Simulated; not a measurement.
# O8Ag2Ce2Ti2, a composed functional: a self-consistent calculation at fixed positions

Program: an electronic-structure code (development build), plane waves with its own PAW datasets. The cell is a slab in vacuum. It was generated, and needn't be a real material.

## Input

Lengths are in Å, energies in eV and positions fractional. Keys for the starting density, mixing and convergence are left out.

```yaml
crystal:
  lattice:
    - [3.699954, 0.0, 0.0]
    - [-0.010991, -3.695601, 0.0]
    - [0.0, 0.0, 21.505383]
  atoms:
    - { symbol: O, position: [0.9912, 0.977033, 0.347432] }
    - { symbol: O, position: [0.491457, 0.511473, 0.356463] }
    - { symbol: O, position: [0.511958, 0.508317, 0.067363] }
    - { symbol: O, position: [0.966389, 0.990871, 0.058642] }
    - { symbol: Ag, position: [0.506802, 0.993631, 0.568808] }
    - { symbol: Ag, position: [0.018782, 0.499289, 0.463963] }
    - { symbol: Ce, position: [0.513071, 0.991352, 0.13836] }
    - { symbol: Ce, position: [0.007186, 0.482866, 0.272137] }
    - { symbol: Ti, position: [0.501034, 0.020872, 0.377317] }
    - { symbol: Ti, position: [0.016012, 0.514016, 0.039027] }
    - { symbol: O, position: [0.501602, 0.98403, 0.258395] }
    - { symbol: O, position: [0.966725, 0.48656, 0.1602] }
    - { symbol: O, position: [0.511703, 0.994605, 0.456201] }
    - { symbol: O, position: [0.019052, 0.497804, 0.573877] }
kpoints:
  mp_grid: { grid: [5, 5, 1], shift: [0.5, 0.0, 0.0] }
magnetization:
  spin_polarized: false
scf:
  occupations: { method: fermi_dirac }
  lower_state_search: "off"
hamiltonian:
  pseudopotentials: { kind: paw }
  xc: { exchange: { slater: 0.14, pbe: 0.86 }, correlation: lyp }
basis:
  ecutwfc: 420
```

## Result

- Free energy: -37709.0255 eV per cell, -2693.5018 eV per atom (its zero depends on the PAW datasets)
- Energy extrapolated to zero smearing: -37708.7318 eV per cell
- Valence electrons: 134
- k-points at the start of the run: 13
- Spin: not polarised

Electrons near each atom are the smooth valence density's integral over a sphere (radii in Å: O 0.95, Ag 1.40, Ce 1.40, Ti 1.40). The spheres may overlap, only waves up to 11 Å⁻¹ are summed, and the values aren't ionic charges.

| Atom | Electrons |
|---|---|
| O 1 | 5.77 |
| O 2 | 5.78 |
| O 3 | 5.79 |
| O 4 | 5.80 |
| Ag 5 | 17.68 |
| Ag 6 | 17.84 |
| Ce 7 | 9.34 |
| Ce 8 | 9.28 |
| Ti 9 | 12.58 |
| Ti 10 | 11.72 |
| O 11 | 5.61 |
| O 12 | 5.63 |
| O 13 | 5.68 |
| O 14 | 5.33 |

Long-wave Fourier components of the smooth valence density, as its integral over the cell times exp(-iG·r), in electrons:

| h k l | d, Å | Re | Im |
|---|---|---|---|
| 0 0 1 | 21.505 | -30.9 | -52.1 |
| 0 0 2 | 10.753 | 31.4 | -11.2 |
| 0 0 3 | 7.168 | -2.36 | -13.4 |
| 0 0 4 | 5.376 | -4.21 | -26.9 |
| 0 0 5 | 4.301 | 3.90 | -3.21 |
| 1 0 0 | 3.700 | -0.33 | 0.70 |
| 0 1 0 | 3.696 | -0.10 | 1.64 |
| 1 0 1 | 3.646 | 12.8 | 0.49 |
| 1 0 -1 | 3.646 | 10.5 | 4.84 |
| 0 1 1 | 3.642 | -10.9 | 3.40 |
| 0 1 -1 | 3.642 | -11.0 | -1.69 |
| 0 0 6 | 3.584 | -14.6 | -7.33 |
| 1 0 2 | 3.499 | 9.51 | -0.15 |
| 1 0 -2 | 3.499 | 4.50 | -2.21 |

This state isn't known to be the ground state.
